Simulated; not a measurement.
# Gd2O4Rb2, PBE +U: a self-consistent calculation at fixed positions

Program: an electronic-structure code (development build), plane waves with its own PAW datasets. The cell matches entry 1534332 of the Crystallography Open Database, at 0.962 times its volume per atom.

## Input

Lengths are in Å, energies in eV and positions fractional. Keys for the starting density, mixing and convergence are left out.

```yaml
crystal:
  lattice:
    - [0.0, 2.02183623, 12.88381193]
    - [3.50192094, 0.0, 0.0]
    - [0.0, -2.02183623, 6.44190597]
  atoms:
    - { symbol: Gd, position: [0.0, 0.5, 0.5] }
    - { symbol: Gd, position: [0.5, 0.0, 0.5] }
    - { symbol: O, position: [0.22, 0.0, 0.22] }
    - { symbol: O, position: [0.72, 0.5, 0.22] }
    - { symbol: O, position: [0.28, 0.5, 0.78] }
    - { symbol: O, position: [0.78, 0.0, 0.78] }
    - { symbol: Rb, position: [0.0, 0.0, 0.0] }
    - { symbol: Rb, position: [0.5, 0.5, 0.0] }
kpoints:
  mp_grid: { grid: [3, 5, 6], shift: [0.0, 0.0, 0.5] }
magnetization:
  spin_polarized: true
scf:
  occupations: { method: fermi_dirac }
hamiltonian:
  pseudopotentials: { kind: paw }
  xc: pbe
  hubbard:
    projectors: atomic
    sites:
      - { species: Gd, l: f, u_eff: 3.16 }
      - { species: O, l: p, u_eff: 1.94 }
basis:
  ecutwfc: 420
```

## Result

- Free energy: -27477.3752 eV per cell, -3434.6719 eV per atom (its zero depends on the PAW datasets)
- Energy extrapolated to zero smearing: -27477.3752 eV per cell
- Valence electrons: 78
- k-points at the start of the run: 45 (the crystal's symmetry wasn't imposed)
- Spin: collinear
- Total spin moment of the cell: about 0.0 μB

Electrons near each atom are the smooth valence density's integral over a sphere (radii in Å: Gd 1.40, O 0.95, Rb 1.40). The spheres may overlap, only waves up to 11 Å⁻¹ are summed, and the values aren't ionic charges. The spin moments are the program's own, from other spheres that don't overlap.

| Atom | Electrons | Spin moment, μB |
|---|---|---|
| Gd 1 | 15.97 | -6.82 |
| Gd 2 | 15.97 | 6.82 |
| O 3 | 5.73 | 0.01 |
| O 4 | 5.73 | -0.01 |
| O 5 | 5.73 | -0.01 |
| O 6 | 5.73 | 0.01 |
| Rb 7 | 7.51 | 0.00 |
| Rb 8 | 7.51 | 0.00 |

Long-wave Fourier components of the smooth valence density, as its integral over the cell times exp(-iG·r), in electrons:

| h k l | d, Å | Re | Im |
|---|---|---|---|
| 2 0 1 | 6.442 | -29.0 | 0.00 |
| 4 0 2 | 3.221 | 22.8 | 0.00 |
| 0 0 1 | 2.996 | -9.00 | 0.00 |
| 1 1 0 | 2.996 | -9.00 | 0.00 |
| 1 -1 0 | 2.996 | -9.00 | 0.00 |
| 2 0 0 | 2.894 | 11.4 | 0.00 |
| 1 1 1 | 2.894 | 11.4 | 0.00 |
| 1 -1 1 | 2.894 | 11.4 | 0.00 |
| 2 0 2 | 2.569 | 36.8 | 0.00 |
| 3 1 1 | 2.569 | 36.8 | 0.00 |
| 3 -1 1 | 2.569 | 36.8 | 0.00 |
| 4 0 1 | 2.386 | 1.27 | 0.00 |
| 3 1 2 | 2.386 | 1.27 | 0.00 |
| 3 -1 2 | 2.386 | 1.27 | 0.00 |

This state isn't known to be the ground state.
